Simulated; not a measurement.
# CdPd2Gd3, r2SCAN: a self-consistent calculation at fixed positions

Program: an electronic-structure code (development build), plane waves with its own PAW datasets. The system is an isolated atom, molecule or cluster in a periodic box.

## Input

Lengths are in Å, energies in eV and positions fractional. Keys for the starting density, mixing and convergence are left out.

```yaml
crystal:
  lattice:
    - [12.42981, 0.0, 0.0]
    - [0.0, 14.022221, 0.0]
    - [0.0, 0.0, 12.184009]
  atoms:
    - { symbol: Cd, position: [0.53971176, 0.50095157, 0.464387667] }
    - { symbol: Pd, position: [0.417694697, 0.551590539, 0.63888627] }
    - { symbol: Gd, position: [0.651935089, 0.691462501, 0.355086818] }
    - { symbol: Gd, position: [0.452727445, 0.330959217, 0.644913182] }
    - { symbol: Gd, position: [0.348064911, 0.646646975, 0.420917568] }
    - { symbol: Pd, position: [0.573283603, 0.308537499, 0.43043819] }
kpoints:
  mp_grid: { grid: [1, 1, 1], shift: [0.0, 0.0, 0.0] }
magnetization:
  spin_polarized: false
scf:
  occupations: { method: fermi_dirac }
hamiltonian:
  pseudopotentials: { kind: paw }
  xc: r2scan
basis:
  ecutwfc: 500
```

## Result

- Free energy: -50246.2477 eV per cell, -8374.3746 eV per atom (its zero depends on the PAW datasets)
- Energy extrapolated to zero smearing: -50246.0677 eV per cell
- Valence electrons: 110
- k-points at the start of the run: 1
- Spin: not polarised

Electrons near each atom are the smooth valence density's integral over a sphere (radii in Å: Cd 1.40, Pd 1.40, Gd 1.40). The spheres may overlap, only waves up to 11 Å⁻¹ are summed, and the values aren't ionic charges.

| Atom | Electrons |
|---|---|
| Cd 1 | 18.76 |
| Pd 2 | 17.15 |
| Gd 3 | 15.76 |
| Gd 4 | 15.76 |
| Gd 5 | 15.77 |
| Pd 6 | 17.09 |

Long-wave Fourier components of the smooth valence density, as its integral over the cell times exp(-iG·r), in electrons:

| h k l | d, Å | Re | Im |
|---|---|---|---|
| 0 1 0 | 14.022 | -68.0 | 4.00 |
| 1 0 0 | 12.430 | -86.4 | -1.03 |
| 0 0 1 | 12.184 | -82.5 | -6.50 |
| 1 1 0 | 9.302 | 59.3 | 12.9 |
| 1 -1 0 | 9.302 | 51.5 | -0.34 |
| 0 1 1 | 9.197 | 71.0 | -3.78 |
| 0 1 -1 | 9.197 | 33.6 | 1.57 |
| 1 0 1 | 8.701 | 84.2 | -0.59 |
| 1 0 -1 | 8.701 | 46.8 | 1.38 |
| 1 1 1 | 7.393 | -71.5 | -4.19 |
| 1 1 -1 | 7.393 | -28.8 | -15.1 |
| 1 -1 1 | 7.393 | -34.6 | 6.77 |
| 1 -1 -1 | 7.393 | -37.0 | -1.80 |
| 0 2 0 | 7.011 | -4.48 | -11.4 |

This state isn't known to be the ground state.
